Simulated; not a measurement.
# Rb3VF6, r2SCAN: a self-consistent calculation at fixed positions

Program: an electronic-structure code (development build), plane waves with its own PAW datasets. The cell is a known structure type with other elements put in, at an estimated volume. It was generated, and needn't be a real material.

## Input

Lengths are in Å, energies in eV and positions fractional. Keys for the starting density, mixing and convergence are left out.

```yaml
crystal:
  lattice:
    - [0.0, 4.66033623, 4.66033623]
    - [4.66033623, 0.0, 4.66033623]
    - [4.66033623, 4.66033623, 0.0]
  atoms:
    - { symbol: Rb, position: [0.25, 0.25, 0.25] }
    - { symbol: Rb, position: [0.75, 0.75, 0.75] }
    - { symbol: Rb, position: [0.0, 0.0, 0.0] }
    - { symbol: V, position: [0.5, 0.5, 0.5] }
    - { symbol: F, position: [0.3076, 0.6924, 0.3076] }
    - { symbol: F, position: [0.3076, 0.6924, 0.6924] }
    - { symbol: F, position: [0.6924, 0.3076, 0.6924] }
    - { symbol: F, position: [0.6924, 0.3076, 0.3076] }
    - { symbol: F, position: [0.3076, 0.3076, 0.6924] }
    - { symbol: F, position: [0.6924, 0.6924, 0.3076] }
kpoints:
  mp_grid: { grid: [4, 4, 4], shift: [0.0, 0.0, 0.0] }
magnetization:
  spin_polarized: false
scf:
  occupations: { method: fermi_dirac }
  lower_state_search: "off"
hamiltonian:
  pseudopotentials: { kind: paw }
  xc: r2scan
total_charge: -2
basis:
  ecutwfc: 500
```

## Result

- Free energy: -17604.3074 eV per cell, -1760.4307 eV per atom (its zero depends on the PAW datasets)
- Energy extrapolated to zero smearing: -17604.1283 eV per cell
- Valence electrons: 84
- k-points at the start of the run: 8
- Spin: not polarised

Electrons near each atom are the smooth valence density's integral over a sphere (radii in Å: Rb 1.40, V 1.40, F 0.96). The spheres may overlap, only waves up to 11 Å⁻¹ are summed, and the values aren't ionic charges.

| Atom | Electrons |
|---|---|
| Rb 1 | 7.50 |
| Rb 2 | 7.50 |
| Rb 3 | 7.54 |
| V 4 | 15.05 |
| F 5 | 6.81 |
| F 6 | 6.81 |
| F 7 | 6.81 |
| F 8 | 6.81 |
| F 9 | 6.81 |
| F 10 | 6.81 |

Long-wave Fourier components of the smooth valence density, as its integral over the cell times exp(-iG·r), in electrons:

| h k l | d, Å | Re | Im |
|---|---|---|---|
| 0 0 1 | 5.381 | -18.2 | 0.00 |
| 0 1 0 | 5.381 | -18.2 | 0.00 |
| 1 0 0 | 5.381 | -18.2 | 0.00 |
| 1 1 1 | 5.381 | -18.2 | 0.00 |
| 0 1 1 | 4.660 | 20.4 | 0.00 |
| 1 0 1 | 4.660 | 20.4 | 0.00 |
| 1 1 0 | 4.660 | 20.4 | 0.00 |
| 0 1 -1 | 3.295 | 16.9 | 0.00 |
| 1 0 -1 | 3.295 | 16.9 | 0.00 |
| 1 1 2 | 3.295 | 16.9 | 0.00 |
| 1 -1 0 | 3.295 | 16.9 | 0.00 |
| 1 2 1 | 3.295 | 16.9 | 0.00 |
| 2 1 1 | 3.295 | 16.9 | 0.00 |
| 0 1 2 | 2.810 | -2.26 | 0.00 |

This state isn't known to be the ground state.
